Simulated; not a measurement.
# O8Cr2K3, r2SCAN: a self-consistent calculation at fixed positions

Program: an electronic-structure code (development build), plane waves with its own PAW datasets. The cell is a crystal's, with a point defect. It was generated, and needn't be a real material.

## Input

Lengths are in Å, energies in eV and positions fractional. Keys for the starting density, mixing and convergence are left out.

```yaml
crystal:
  lattice:
    - [5.881044, -0.111568, 0.122821]
    - [-3.037143, 5.051889, -0.202164]
    - [0.15773, -0.208722, 7.35997]
  atoms:
    - { symbol: O, position: [0.203005, 0.831849, 0.30457] }
    - { symbol: O, position: [0.189031, 0.350107, 0.293082] }
    - { symbol: O, position: [0.633581, 0.836043, 0.299699] }
    - { symbol: O, position: [0.844144, 0.197482, 0.705022] }
    - { symbol: O, position: [0.346273, 0.188794, 0.699929] }
    - { symbol: O, position: [0.812024, 0.634142, 0.705437] }
    - { symbol: O, position: [0.327291, 0.648587, 0.002278] }
    - { symbol: O, position: [0.672218, 0.340819, 0.980225] }
    - { symbol: Cr, position: [0.341566, 0.673623, 0.231359] }
    - { symbol: Cr, position: [0.651358, 0.311146, 0.770936] }
    - { symbol: K, position: [0.317133, 0.663669, 0.668021] }
    - { symbol: K, position: [0.658651, 0.331111, 0.333496] }
    - { symbol: K, position: [0.997504, 0.003642, 0.000206] }
kpoints:
  mp_grid: { grid: [4, 4, 3], shift: [0.0, 0.0, 0.5] }
magnetization:
  spin_polarized: false
scf:
  occupations: { method: fermi_dirac }
  lower_state_search: "off"
hamiltonian:
  pseudopotentials: { kind: paw }
  xc: r2scan
total_charge: -2
basis:
  ecutwfc: 500
```

## Result

- Free energy: -15935.2548 eV per cell, -1225.7888 eV per atom (its zero depends on the PAW datasets)
- Energy extrapolated to zero smearing: -15935.1271 eV per cell
- Valence electrons: 105
- k-points at the start of the run: 26
- Spin: not polarised

Electrons near each atom are the smooth valence density's integral over a sphere (radii in Å: O 0.95, Cr 1.40, K 1.40). The spheres may overlap, only waves up to 11 Å⁻¹ are summed, and the values aren't ionic charges.

| Atom | Electrons |
|---|---|
| O 1 | 5.82 |
| O 2 | 5.71 |
| O 3 | 5.89 |
| O 4 | 5.76 |
| O 5 | 5.77 |
| O 6 | 5.70 |
| O 7 | 5.73 |
| O 8 | 5.89 |
| Cr 9 | 17.40 |
| Cr 10 | 17.37 |
| K 11 | 7.90 |
| K 12 | 7.88 |
| K 13 | 7.85 |

Long-wave Fourier components of the smooth valence density, as its integral over the cell times exp(-iG·r), in electrons:

| h k l | d, Å | Re | Im |
|---|---|---|---|
| 0 0 1 | 7.347 | 4.41 | 0.81 |
| 1 -1 0 | 5.144 | -14.5 | 1.15 |
| 0 1 0 | 4.988 | -13.5 | -2.10 |
| 1 0 0 | 4.983 | -15.7 | -1.93 |
| 1 -1 1 | 4.347 | 23.0 | 0.52 |
| 0 1 -1 | 4.237 | -19.5 | 1.11 |
| 1 0 1 | 4.137 | -17.0 | 2.84 |
| 1 0 -1 | 4.111 | 21.7 | -1.10 |
| 1 -1 -1 | 4.092 | -17.3 | 0.83 |
| 0 1 1 | 4.024 | 21.8 | -1.76 |
| 0 0 2 | 3.673 | -35.0 | 1.80 |
| 1 -1 2 | 3.084 | 18.5 | -1.86 |
| 0 1 -2 | 3.039 | 1.77 | 0.37 |
| 1 0 2 | 2.966 | 4.29 | -1.12 |

This state isn't known to be the ground state.
